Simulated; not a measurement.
# Pd2Cl4, HSE06: a self-consistent calculation at fixed positions

Program: an electronic-structure code (development build), plane waves with its own PAW datasets. The cell matches entry 1010447 of the Crystallography Open Database, at 0.971 times its volume per atom.

## Input

Lengths are in Å, energies in eV and positions fractional. Keys for the starting density, mixing and convergence are left out.

```yaml
crystal:
  lattice:
    - [3.772221, 0.0, 0.0]
    - [0.0, 3.306881, 0.0]
    - [0.0, 0.0, 10.890926]
  atoms:
    - { symbol: Pd, position: [0.0, 0.5, 0.0] }
    - { symbol: Pd, position: [0.5, 0.0, 0.5] }
    - { symbol: Cl, position: [0.173, 0.0, 0.132] }
    - { symbol: Cl, position: [0.327, 0.5, 0.632] }
    - { symbol: Cl, position: [0.673, 0.5, 0.368] }
    - { symbol: Cl, position: [0.827, 0.0, 0.868] }
kpoints:
  mp_grid: { grid: [4, 4, 1], shift: [0, 0, 0] }
magnetization:
  spin_polarized: false
scf:
  occupations: { method: fermi_dirac, width: 0.0541 }
hamiltonian:
  pseudopotentials: { kind: paw }
  xc: hse06
basis:
  ecutwfc: 420
```

## Result

The hybrid ran on the mesh above. Its free energy and density were then corrected to a 5×5×2 mesh, by adding the change that a PBE run showed between the two meshes.

- Free energy: -18274.6610 eV per cell, -3045.7768 eV per atom (its zero depends on the PAW datasets)
- Valence electrons: 64
- k-points at the start of the run: 9
- Spin: not polarised

Electrons near each atom are the smooth valence density's integral over a sphere (radii in Å: Pd 1.40, Cl 1.28). The spheres may overlap, only waves up to 11 Å⁻¹ are summed, and the values aren't ionic charges.

| Atom | Electrons |
|---|---|
| Pd 1 | 17.47 |
| Pd 2 | 17.47 |
| Cl 3 | 6.31 |
| Cl 4 | 6.31 |
| Cl 5 | 6.31 |
| Cl 6 | 6.31 |

Long-wave Fourier components of the smooth valence density, as its integral over the cell times exp(-iG·r), in electrons:

| h k l | d, Å | Re | Im |
|---|---|---|---|
| 0 0 2 | 5.446 | 29.0 | 0.00 |
| 1 0 1 | 3.564 | 31.2 | 0.00 |
| 1 0 -1 | 3.564 | 31.2 | 0.00 |
| 0 1 1 | 3.164 | -14.0 | 0.00 |
| 0 1 -1 | 3.164 | -14.0 | 0.00 |
| 1 0 2 | 3.101 | -12.5 | 0.00 |
| 1 0 -2 | 3.101 | 12.5 | 0.00 |
| 0 0 4 | 2.723 | 9.66 | 0.00 |
| 1 0 3 | 2.616 | 16.4 | 0.00 |
| 1 0 -3 | 2.616 | 16.4 | 0.00 |
| 1 1 0 | 2.487 | -14.9 | 0.00 |
| 1 -1 0 | 2.487 | -14.9 | 0.00 |
| 0 1 3 | 2.445 | -27.1 | 0.00 |
| 0 1 -3 | 2.445 | -27.1 | 0.00 |

This state isn't known to be the ground state.
